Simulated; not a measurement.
# La2Mn2Hg6, r2SCAN: a self-consistent calculation at fixed positions

Program: an electronic-structure code (development build), plane waves with its own PAW datasets. The cell is a known structure type with other elements put in, at an estimated volume. It was generated, and needn't be a real material.

## Input

Lengths are in Å, energies in eV and positions fractional. Keys for the starting density, mixing and convergence are left out.

```yaml
crystal:
  lattice:
    - [6.841236, 0.0, 0.0]
    - [-3.420618, 5.924691, 0.0]
    - [-3.420618, 1.974897, 6.444732]
  atoms:
    - { symbol: La, position: [0.1449, 0.8551, 0.4347] }
    - { symbol: La, position: [0.8551, 0.1449, 0.5653] }
    - { symbol: Mn, position: [0.3407, 0.6593, 0.0221] }
    - { symbol: Mn, position: [0.6593, 0.3407, 0.9779] }
    - { symbol: Hg, position: [0.449, 0.9328, 0.2331] }
    - { symbol: Hg, position: [0.0672, 0.2831, 0.2331] }
    - { symbol: Hg, position: [0.7169, 0.551, 0.2331] }
    - { symbol: Hg, position: [0.551, 0.0672, 0.7669] }
    - { symbol: Hg, position: [0.9328, 0.7169, 0.7669] }
    - { symbol: Hg, position: [0.2831, 0.449, 0.7669] }
kpoints:
  mp_grid: { grid: [3, 3, 3], shift: [0.0, 0.0, 0.5] }
magnetization:
  spin_polarized: false
scf:
  occupations: { method: fermi_dirac, width: 0.0928 }
  lower_state_search: "off"
hamiltonian:
  pseudopotentials: { kind: paw }
  xc: r2scan
basis:
  ecutwfc: 500
```

## Result

- Free energy: -103296.9340 eV per cell, -10329.6934 eV per atom (its zero depends on the PAW datasets)
- Energy extrapolated to zero smearing: -103296.7647 eV per cell
- Valence electrons: 172
- k-points at the start of the run: 6
- Spin: not polarised

Electrons near each atom are the smooth valence density's integral over a sphere (radii in Å: La 1.40, Mn 1.40, Hg 1.40). The spheres may overlap, only waves up to 11 Å⁻¹ are summed, and the values aren't ionic charges.

| Atom | Electrons |
|---|---|
| La 1 | 8.36 |
| La 2 | 8.36 |
| Mn 3 | 14.37 |
| Mn 4 | 14.37 |
| Hg 5 | 18.76 |
| Hg 6 | 18.76 |
| Hg 7 | 18.76 |
| Hg 8 | 18.76 |
| Hg 9 | 18.76 |
| Hg 10 | 18.76 |

Long-wave Fourier components of the smooth valence density, as its integral over the cell times exp(-iG·r), in electrons:

| h k l | d, Å | Re | Im |
|---|---|---|---|
| 0 0 1 | 6.445 | 22.9 | 0.00 |
| 0 1 0 | 5.665 | -13.2 | 0.00 |
| 1 0 0 | 5.665 | -13.2 | 0.00 |
| 1 -1 -1 | 5.665 | -13.2 | 0.00 |
| 0 1 1 | 5.051 | -23.8 | 0.00 |
| 1 0 -1 | 5.051 | -23.8 | 0.00 |
| 1 -1 0 | 5.051 | -23.8 | 0.00 |
| 0 1 -1 | 3.745 | -18.1 | 0.00 |
| 1 0 1 | 3.745 | -18.1 | 0.00 |
| 1 -1 -2 | 3.745 | -18.1 | 0.00 |
| 1 1 0 | 3.421 | -7.67 | 0.00 |
| 1 -2 -1 | 3.421 | -7.67 | 0.00 |
| 2 -1 -1 | 3.421 | -7.67 | 0.00 |
| 0 1 2 | 3.238 | -2.87 | 0.00 |

This state isn't known to be the ground state.
